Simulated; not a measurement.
# Pr4O4I4, r2SCAN: a self-consistent calculation at fixed positions

Program: an electronic-structure code (development build), plane waves with its own PAW datasets. The cell is a slab in vacuum. It was generated, and needn't be a real material.

## Input

Lengths are in Å, energies in eV and positions fractional. Keys for the starting density, mixing and convergence are left out.

```yaml
crystal:
  lattice:
    - [5.74106, 0.0, 0.0]
    - [0.099085, 8.866931, 0.0]
    - [0.0, 0.0, 12.85147]
  atoms:
    - { symbol: Pr, position: [0.654999, 0.144138, 0.044303] }
    - { symbol: Pr, position: [0.122353, 0.130241, 0.270026] }
    - { symbol: Pr, position: [0.084367, 0.854728, 0.059862] }
    - { symbol: Pr, position: [0.609733, 0.853256, 0.276983] }
    - { symbol: O, position: [0.367456, 0.998306, 0.167664] }
    - { symbol: O, position: [0.919205, 0.010594, 0.399484] }
    - { symbol: O, position: [0.917313, 0.995636, 0.16905] }
    - { symbol: O, position: [0.401458, 0.997431, 0.382609] }
    - { symbol: I, position: [0.608345, 0.654972, 0.060342] }
    - { symbol: I, position: [0.164931, 0.643614, 0.283099] }
    - { symbol: I, position: [0.137417, 0.338732, 0.064499] }
    - { symbol: I, position: [0.597773, 0.338312, 0.274885] }
kpoints:
  mp_grid: { grid: [3, 2, 1], shift: [0.5, 0.5, 0.0] }
magnetization:
  spin_polarized: false
scf:
  occupations: { method: methfessel_paxton, width: 0.1345 }
hamiltonian:
  pseudopotentials: { kind: paw }
  xc: r2scan
basis:
  ecutwfc: 500
```

## Result

- Free energy: -60188.1538 eV per cell, -5015.6795 eV per atom (its zero depends on the PAW datasets)
- Energy extrapolated to zero smearing: -60188.1260 eV per cell
- Valence electrons: 144
- k-points at the start of the run: 3
- Spin: not polarised

Electrons near each atom are the smooth valence density's integral over a sphere (radii in Å: Pr 1.40, O 0.95, I 1.40). The spheres may overlap, only waves up to 11 Å⁻¹ are summed, and the values aren't ionic charges.

| Atom | Electrons |
|---|---|
| Pr 1 | 10.35 |
| Pr 2 | 10.50 |
| Pr 3 | 10.51 |
| Pr 4 | 10.36 |
| O 5 | 5.68 |
| O 6 | 5.42 |
| O 7 | 5.78 |
| O 8 | 5.50 |
| I 9 | 15.13 |
| I 10 | 15.13 |
| I 11 | 15.14 |
| I 12 | 15.12 |

Long-wave Fourier components of the smooth valence density, as the integral over the cell of the density times exp(-iG·r), in electrons:

| h k l | d, Å | Re | Im |
|---|---|---|---|
| 0 0 1 | 12.851 | 40.1 | -95.0 |
| 0 1 0 | 8.867 | 17.0 | -0.66 |
| 0 1 1 | 7.298 | -5.48 | -12.9 |
| 0 1 -1 | 7.298 | -5.29 | 11.0 |
| 0 0 2 | 6.426 | -13.6 | -16.0 |
| 1 0 0 | 5.741 | -2.28 | -5.38 |
| 1 0 1 | 5.242 | -5.36 | 5.01 |
| 1 0 -1 | 5.242 | 8.13 | -0.93 |
| 0 1 2 | 5.203 | -2.17 | 2.82 |
| 0 1 -2 | 5.203 | -0.98 | -2.80 |
| 1 1 0 | 4.844 | 6.74 | 1.13 |
| 1 -1 0 | 4.795 | 5.59 | 4.76 |
| 1 1 1 | 4.532 | -2.27 | -13.2 |
| 1 1 -1 | 4.532 | -8.14 | 1.91 |

This state isn't known to be the ground state. Spin polarisation was switched off, and a magnetic state may lie much lower.
